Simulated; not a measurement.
# Sb2Mg2Cu2, PBE: a self-consistent calculation at fixed positions

Program: an electronic-structure code (development build), plane waves with its own PAW datasets. The cell is strained, with displaced atoms. It was generated, and needn't be a real material.

## Input

Lengths are in Å, energies in eV and positions fractional. Keys for the starting density, mixing and convergence are left out.

```yaml
crystal:
  lattice:
    - [-6.194474, 3.014126, 3.087962]
    - [3.058925, -0.025906, 3.037243]
    - [3.061403, 2.970841, -0.028384]
  atoms:
    - { symbol: Sb, position: [0.979301, 0.915208, 0.075106] }
    - { symbol: Sb, position: [0.488202, 0.483265, 0.515205] }
    - { symbol: Mg, position: [0.234667, 0.734067, 0.791461] }
    - { symbol: Mg, position: [0.710932, 0.248964, 0.263961] }
    - { symbol: Cu, position: [0.108622, 0.348421, 0.321888] }
    - { symbol: Cu, position: [0.637915, 0.861615, 0.839808] }
kpoints:
  mp_grid: { grid: [3, 5, 5], shift: [0.0, 0.0, 0.0] }
magnetization:
  spin_polarized: false
scf:
  occupations: { method: fermi_dirac, width: 0.0486 }
  lower_state_search: "off"
hamiltonian:
  pseudopotentials: { kind: paw }
  xc: pbe
basis:
  ecutwfc: 420
```

## Result

- Free energy: -30067.1699 eV per cell, -5011.1950 eV per atom (its zero depends on the PAW datasets)
- Energy extrapolated to zero smearing: -30067.1655 eV per cell
- Valence electrons: 88
- k-points at the start of the run: 38
- Spin: not polarised

Electrons near each atom are the smooth valence density's integral over a sphere (radii in Å: Sb 1.40, Mg 1.40, Cu 1.40). The spheres may overlap, only waves up to 11 Å⁻¹ are summed, and the values aren't ionic charges.

| Atom | Electrons |
|---|---|
| Sb 1 | 13.39 |
| Sb 2 | 13.33 |
| Mg 3 | 9.06 |
| Mg 4 | 9.15 |
| Cu 5 | 18.85 |
| Cu 6 | 18.92 |

Long-wave Fourier components of the smooth valence density, as the integral over the cell of the density times exp(-iG·r), in electrons:

| h k l | d, Å | Re | Im |
|---|---|---|---|
| 1 0 0 | 7.065 | 0.91 | 2.89 |
| 0 1 0 | 3.678 | -1.08 | 3.33 |
| 1 -1 -1 | 3.673 | 0.45 | 0.37 |
| 0 0 1 | 3.619 | 1.78 | -4.77 |
| 2 0 0 | 3.532 | 6.25 | -31.6 |
| 1 0 -1 | 3.519 | 12.2 | 32.2 |
| 1 -1 0 | 3.516 | 7.97 | 24.8 |
| 0 1 1 | 3.476 | -7.15 | 30.9 |
| 2 -1 -1 | 3.078 | 3.39 | 20.4 |
| 1 1 0 | 3.057 | 1.05 | 6.40 |
| 1 0 1 | 2.988 | 3.57 | -11.4 |
| 2 0 -1 | 2.826 | -2.99 | 7.13 |
| 2 -1 0 | 2.796 | -0.28 | 1.24 |
| 1 1 1 | 2.758 | -3.51 | 2.84 |

This state isn't known to be the ground state.
